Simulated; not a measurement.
# Be8C4, PBE: a self-consistent calculation at fixed positions

Program: an electronic-structure code (development build), plane waves with its own PAW datasets. The cell is strained, with displaced atoms. It was generated, and needn't be a real material.

## Input

Lengths are in Å, energies in eV and positions fractional. Keys for the starting density, mixing and convergence are left out.

```yaml
crystal:
  lattice:
    - [-4.365774, 2.102904, 2.243281]
    - [2.076003, -2.145845, 4.315734]
    - [2.181895, 2.151192, -0.050273]
  atoms:
    - { symbol: Be, position: [0.106692, 0.17911, 0.604997] }
    - { symbol: Be, position: [0.11898, 0.697088, 0.985809] }
    - { symbol: Be, position: [0.618538, 0.959872, 0.756392] }
    - { symbol: Be, position: [0.616314, 0.409289, 0.328882] }
    - { symbol: Be, position: [0.381115, 0.576788, 0.675161] }
    - { symbol: Be, position: [0.357745, 0.077086, 0.274284] }
    - { symbol: Be, position: [0.885816, 0.351832, 0.949595] }
    - { symbol: Be, position: [0.864989, 0.801885, 0.353888] }
    - { symbol: C, position: [0.046822, 0.013239, 0.014507] }
    - { symbol: C, position: [0.960201, 0.504448, 0.511979] }
    - { symbol: C, position: [0.479163, 0.714196, 0.272428] }
    - { symbol: C, position: [0.488997, 0.25721, 0.750492] }
kpoints:
  mp_grid: { grid: [4, 4, 6], shift: [0.0, 0.0, 0.5] }
magnetization:
  spin_polarized: false
scf:
  occupations: { method: fermi_dirac }
  lower_state_search: "off"
hamiltonian:
  pseudopotentials: { kind: paw }
  xc: pbe
basis:
  ecutwfc: 420
```

## Result

- Free energy: -1745.4279 eV per cell, -145.4523 eV per atom (its zero depends on the PAW datasets)
- Energy extrapolated to zero smearing: -1745.4270 eV per cell
- Valence electrons: 32
- k-points at the start of the run: 48
- Spin: not polarised

Electrons near each atom are the smooth valence density's integral over a sphere (radii in Å: Be 1.31, C 1.06). The spheres may overlap, only waves up to 11 Å⁻¹ are summed, and the values aren't ionic charges.

| Atom | Electrons |
|---|---|
| Be 1 | 3.35 |
| Be 2 | 3.47 |
| Be 3 | 2.82 |
| Be 4 | 3.62 |
| Be 5 | 3.36 |
| Be 6 | 3.79 |
| Be 7 | 3.28 |
| Be 8 | 2.94 |
| C 9 | 4.25 |
| C 10 | 4.30 |
| C 11 | 4.16 |
| C 12 | 4.26 |

Long-wave Fourier components of the smooth valence density, as its integral over the cell times exp(-iG·r), in electrons:

| h k l | d, Å | Re | Im |
|---|---|---|---|
| 0 1 0 | 5.186 | -1.04 | -0.44 |
| 1 0 0 | 5.013 | -0.13 | -0.89 |
| 1 -1 0 | 3.915 | 0.51 | -1.96 |
| 1 1 0 | 3.357 | 0.74 | -1.56 |
| 1 0 -1 | 2.954 | 1.00 | -1.32 |
| 0 0 1 | 2.905 | -0.72 | 0.14 |
| 0 1 -1 | 2.609 | -0.05 | -0.25 |
| 0 2 0 | 2.593 | 0.20 | -1.33 |
| 1 -1 -1 | 2.592 | 0.18 | 0.48 |
| 1 1 -1 | 2.542 | 7.85 | 1.09 |
| 2 0 0 | 2.506 | 7.60 | 0.64 |
| 0 1 1 | 2.465 | 7.48 | -0.39 |
| 1 -2 0 | 2.461 | 7.84 | 0.03 |
| 2 -1 0 | 2.405 | -0.25 | -2.04 |

This state isn't known to be the ground state.
